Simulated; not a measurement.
# Na4In2Sn2, a composed functional: a self-consistent calculation at fixed positions

Program: an electronic-structure code (development build), plane waves with its own PAW datasets. The cell is a known structure type with other elements put in, then strained and with its atoms displaced. It was generated, and needn't be a real material.

## Input

Lengths are in Å, energies in eV and positions fractional. Keys for the starting density, mixing and convergence are left out.

```yaml
crystal:
  lattice:
    - [5.015599, 0.029049, 0.055403]
    - [-2.482643, 4.166779, -0.007346]
    - [0.112261, 0.047626, 10.104419]
  atoms:
    - { symbol: Na, position: [0.276282, 0.586506, 0.414952] }
    - { symbol: Na, position: [0.665851, 0.381132, 0.939096] }
    - { symbol: Na, position: [0.369346, 0.764268, 0.084982] }
    - { symbol: Na, position: [0.623234, 0.299407, 0.579102] }
    - { symbol: In, position: [0.043448, 0.016243, 0.266763] }
    - { symbol: In, position: [0.00287, 0.037726, 0.761002] }
    - { symbol: Sn, position: [0.355283, 0.639406, 0.745508] }
    - { symbol: Sn, position: [0.677036, 0.344052, 0.239746] }
kpoints:
  mp_grid: { grid: [4, 4, 2], shift: [0.0, 0.5, 0.5] }
magnetization:
  spin_polarized: false
scf:
  occupations: { method: cold, width: 0.1039 }
  lower_state_search: "off"
hamiltonian:
  pseudopotentials: { kind: paw }
  xc: { exchange: r2scan, correlation: pbe }
basis:
  ecutwfc: 500
```

## Result

- Free energy: -29254.1788 eV per cell, -3656.7724 eV per atom (its zero depends on the PAW datasets)
- Energy extrapolated to zero smearing: -29254.1779 eV per cell
- Valence electrons: 90
- k-points at the start of the run: 16
- Spin: not polarised

Electrons near each atom are the smooth valence density's integral over a sphere (radii in Å: Na 1.40, In 1.40, Sn 1.40). The spheres may overlap, only waves up to 11 Å⁻¹ are summed, and the values aren't ionic charges.

| Atom | Electrons |
|---|---|
| Na 1 | 8.30 |
| Na 2 | 8.28 |
| Na 3 | 8.29 |
| Na 4 | 8.25 |
| In 5 | 11.50 |
| In 6 | 11.51 |
| Sn 7 | 12.37 |
| Sn 8 | 12.35 |

Long-wave Fourier components of the smooth valence density, as its integral over the cell times exp(-iG·r), in electrons:

| h k l | d, Å | Re | Im |
|---|---|---|---|
| 0 0 1 | 10.102 | 0.45 | -1.41 |
| 0 0 2 | 5.051 | -25.7 | 0.40 |
| 1 0 0 | 4.323 | -7.50 | -2.84 |
| 1 -1 0 | 4.279 | -2.06 | -0.85 |
| 0 1 0 | 4.181 | -6.96 | -4.79 |
| 1 0 1 | 4.009 | 0.99 | 1.93 |
| 1 -1 1 | 3.960 | -12.4 | 1.56 |
| 1 0 -1 | 3.940 | -5.89 | 6.14 |
| 1 -1 -1 | 3.920 | 8.54 | -8.33 |
| 0 1 1 | 3.876 | -1.69 | 2.43 |
| 0 1 -1 | 3.850 | 6.38 | 4.91 |
| 0 0 3 | 3.367 | 2.20 | -1.01 |
| 1 0 2 | 3.324 | -11.9 | 11.1 |
| 1 -1 2 | 3.288 | -18.9 | 3.08 |

This state isn't known to be the ground state.
